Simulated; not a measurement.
# CeN, PBE: a self-consistent calculation at fixed positions

Program: an electronic-structure code (development build), plane waves with its own PAW datasets. The cell matches entry 9008612 of the Crystallography Open Database, at 0.982 times its volume per atom.

## Input

Lengths are in Å, energies in eV and positions fractional. Keys for the starting density, mixing and convergence are left out.

```yaml
crystal:
  lattice:
    - [0.0, 2.490597, 2.490597]
    - [2.490597, 0.0, 2.490597]
    - [2.490597, 2.490597, 0.0]
  atoms:
    - { symbol: Ce, position: [0.0, 0.0, 0.0] }
    - { symbol: "N", position: [0.5, 0.5, 0.5] }
kpoints:
  mp_grid: { grid: [6, 6, 6], shift: [0.0, 0.0, 0.0] }
magnetization:
  spin_polarized: false
scf:
  occupations: { method: fermi_dirac }
  lower_state_search: "off"
hamiltonian:
  pseudopotentials: { kind: paw }
  xc: pbe
basis:
  ecutwfc: 420
```

## Result

- Free energy: -6962.5539 eV per cell, -3481.2770 eV per atom (its zero depends on the PAW datasets)
- Energy extrapolated to zero smearing: -6962.5170 eV per cell
- Valence electrons: 17
- k-points at the start of the run: 16
- Spin: not polarised

Electrons near each atom are the smooth valence density's integral over a sphere (radii in Å: Ce 1.40, N 1.02). The spheres may overlap, only waves up to 11 Å⁻¹ are summed, and the values aren't ionic charges.

| Atom | Electrons |
|---|---|
| Ce 1 | 9.50 |
| N 2 | 4.84 |

Long-wave Fourier components of the smooth valence density, as its integral over the cell times exp(-iG·r), in electrons:

| h k l | d, Å | Re | Im |
|---|---|---|---|
| 0 0 1 | 2.876 | 0.88 | 0.00 |
| 0 1 0 | 2.876 | 0.88 | 0.00 |
| 1 0 0 | 2.876 | 0.88 | 0.00 |
| 1 1 1 | 2.876 | 0.88 | 0.00 |
| 0 1 1 | 2.491 | 5.99 | 0.00 |
| 1 0 1 | 2.491 | 5.99 | 0.00 |
| 1 1 0 | 2.491 | 5.99 | 0.00 |
| 0 1 -1 | 1.761 | 2.17 | 0.00 |
| 1 0 -1 | 1.761 | 2.17 | 0.00 |
| 1 1 2 | 1.761 | 2.17 | 0.00 |
| 1 2 1 | 1.761 | 2.17 | 0.00 |
| 1 -1 0 | 1.761 | 2.17 | 0.00 |
| 2 1 1 | 1.761 | 2.17 | 0.00 |
| 0 1 2 | 1.502 | -1.20 | 0.00 |

This state isn't known to be the ground state.
